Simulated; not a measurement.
# Cr2Ce2S4O2, PBE: a self-consistent calculation at fixed positions

Program: an electronic-structure code (development build), plane waves with its own PAW datasets. The cell matches entry 2106301 of the Crystallography Open Database, at 1.027 times its volume per atom.

## Input

Lengths are in Å, energies in eV and positions fractional. Keys for the starting density, mixing and convergence are left out.

```yaml
crystal:
  lattice:
    - [0.0, 0.0, 3.736343]
    - [0.009797, -8.022583, 0.0]
    - [5.810856, 0.0, 1.868171]
  atoms:
    - { symbol: Cr, position: [0.5, 0.5, 0.0] }
    - { symbol: Cr, position: [0.0, 0.0, 0.0] }
    - { symbol: Ce, position: [0.26555, 0.79203, 0.4689] }
    - { symbol: Ce, position: [0.73445, 0.20797, 0.5311] }
    - { symbol: S, position: [0.5426, 0.8019, 0.9148] }
    - { symbol: S, position: [0.4574, 0.1981, 0.0852] }
    - { symbol: O, position: [0.8348, 0.9404, 0.3304] }
    - { symbol: O, position: [0.1652, 0.0596, 0.6696] }
    - { symbol: S, position: [0.865, 0.5299, 0.27] }
    - { symbol: S, position: [0.135, 0.4701, 0.73] }
kpoints:
  mp_grid: { grid: [5, 3, 3], shift: [0.5, 0.0, 0.5] }
magnetization:
  spin_polarized: false
scf:
  occupations: { method: fermi_dirac }
  lower_state_search: "off"
hamiltonian:
  pseudopotentials: { kind: paw }
  xc: pbe
basis:
  ecutwfc: 420
```

## Result

- Free energy: -24661.4516 eV per cell, -2466.1452 eV per atom (its zero depends on the PAW datasets)
- Energy extrapolated to zero smearing: -24661.0645 eV per cell
- Valence electrons: 88
- k-points at the start of the run: 23
- Spin: not polarised

Electrons near each atom are the smooth valence density's integral over a sphere (radii in Å: Cr 1.40, Ce 1.40, S 1.32, O 0.95). The spheres may overlap, only waves up to 11 Å⁻¹ are summed, and the values aren't ionic charges.

| Atom | Electrons |
|---|---|
| Cr 1 | 13.31 |
| Cr 2 | 13.53 |
| Ce 3 | 9.29 |
| Ce 4 | 9.29 |
| S 5 | 5.35 |
| S 6 | 5.35 |
| O 7 | 5.69 |
| O 8 | 5.69 |
| S 9 | 5.36 |
| S 10 | 5.36 |

Long-wave Fourier components of the smooth valence density, as its integral over the cell times exp(-iG·r), in electrons:

| h k l | d, Å | Re | Im |
|---|---|---|---|
| 0 1 0 | 8.023 | 8.93 | 0.00 |
| 0 0 1 | 5.811 | 8.87 | 0.00 |
| 0 1 1 | 4.709 | -1.58 | 0.00 |
| 0 1 -1 | 4.703 | -9.15 | 0.00 |
| 0 2 0 | 4.011 | 18.8 | 0.00 |
| 1 0 0 | 3.557 | 1.84 | 0.00 |
| 1 0 1 | 3.557 | 1.84 | 0.00 |
| 0 2 1 | 3.303 | 22.9 | 0.00 |
| 0 2 -1 | 3.299 | 17.9 | 0.00 |
| 1 1 1 | 3.252 | 13.4 | 0.00 |
| 1 -1 0 | 3.252 | 13.4 | 0.00 |
| 1 1 0 | 3.251 | 22.7 | 0.00 |
| 1 -1 1 | 3.251 | 22.7 | 0.00 |
| 0 0 2 | 2.905 | 19.2 | 0.00 |

This state isn't known to be the ground state.
